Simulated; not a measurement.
# Ge2Fe2Dy, r2SCAN +U: a self-consistent calculation at fixed positions

Program: an electronic-structure code (development build), plane waves with its own PAW datasets. The cell is strained, with displaced atoms. It was generated, and needn't be a real material.

## Input

Lengths are in Å, energies in eV and positions fractional. Keys for the starting density, mixing and convergence are left out.

```yaml
crystal:
  lattice:
    - [-0.119842, 4.023071, -0.119116]
    - [4.041771, -0.119842, -0.040219]
    - [2.014066, 2.108885, -5.225258]
  atoms:
    - { symbol: Ge, position: [0.403237, 0.390257, 0.232463] }
    - { symbol: Ge, position: [0.625338, 0.614597, 0.767033] }
    - { symbol: Fe, position: [0.757625, 0.244238, 0.503497] }
    - { symbol: Fe, position: [0.245384, 0.738878, 0.503916] }
    - { symbol: Dy, position: [0.996673, 0.009329, 0.995848] }
kpoints:
  mp_grid: { grid: [5, 5, 4], shift: [0.0, 0.5, 0.5] }
magnetization:
  spin_polarized: false
scf:
  occupations: { method: gaussian, width: 0.062 }
hamiltonian:
  pseudopotentials: { kind: paw }
  xc: r2scan
  hubbard:
    projectors: all-electron-ortho-atomic
    sites: [{ species: Dy, l: f, u: 8.14, j: 0.96 }]
basis:
  ecutwfc: 500
```

## Result

- Free energy: -28189.4589 eV per cell, -5637.8918 eV per atom (its zero depends on the PAW datasets)
- Energy extrapolated to zero smearing: -28189.4494 eV per cell
- Valence electrons: 80
- k-points at the start of the run: 50
- Spin: not polarised

Electrons near each atom are the smooth valence density's integral over a sphere (radii in Å: Ge 1.40, Fe 1.40, Dy 1.40). The spheres may overlap, only waves up to 11 Å⁻¹ are summed, and the values aren't ionic charges.

| Atom | Electrons |
|---|---|
| Ge 1 | 13.38 |
| Ge 2 | 13.43 |
| Fe 3 | 15.78 |
| Fe 4 | 15.80 |
| Dy 5 | 17.94 |

Eigenvalues of the Hubbard occupation matrices (for one spin):

- Dy 5 4f: 0.00 0.00 0.84 0.99 1.00 1.00 1.00

Long-wave Fourier components of the smooth valence density, as its integral over the cell times exp(-iG·r), in electrons:

| h k l | d, Å | Re | Im |
|---|---|---|---|
| 0 0 1 | 5.138 | -9.13 | 1.10 |
| 1 0 1 | 3.817 | -2.02 | 2.13 |
| 0 1 1 | 3.786 | -0.82 | -0.25 |
| 0 1 0 | 3.727 | -2.44 | -0.63 |
| 1 0 0 | 3.662 | -1.03 | 1.78 |
| 1 -1 0 | 2.935 | 9.01 | 0.99 |
| 1 1 1 | 2.763 | 8.49 | -2.50 |
| 1 0 2 | 2.687 | 23.5 | -0.15 |
| 0 1 2 | 2.642 | 22.1 | -0.21 |
| 0 1 -1 | 2.582 | 21.6 | -1.10 |
| 1 -1 1 | 2.580 | 33.8 | -0.72 |
| 0 0 2 | 2.569 | 14.6 | -0.44 |
| 1 0 -1 | 2.530 | 19.9 | -0.95 |
| 1 -1 -1 | 2.518 | 33.4 | -0.36 |

This state isn't known to be the ground state.
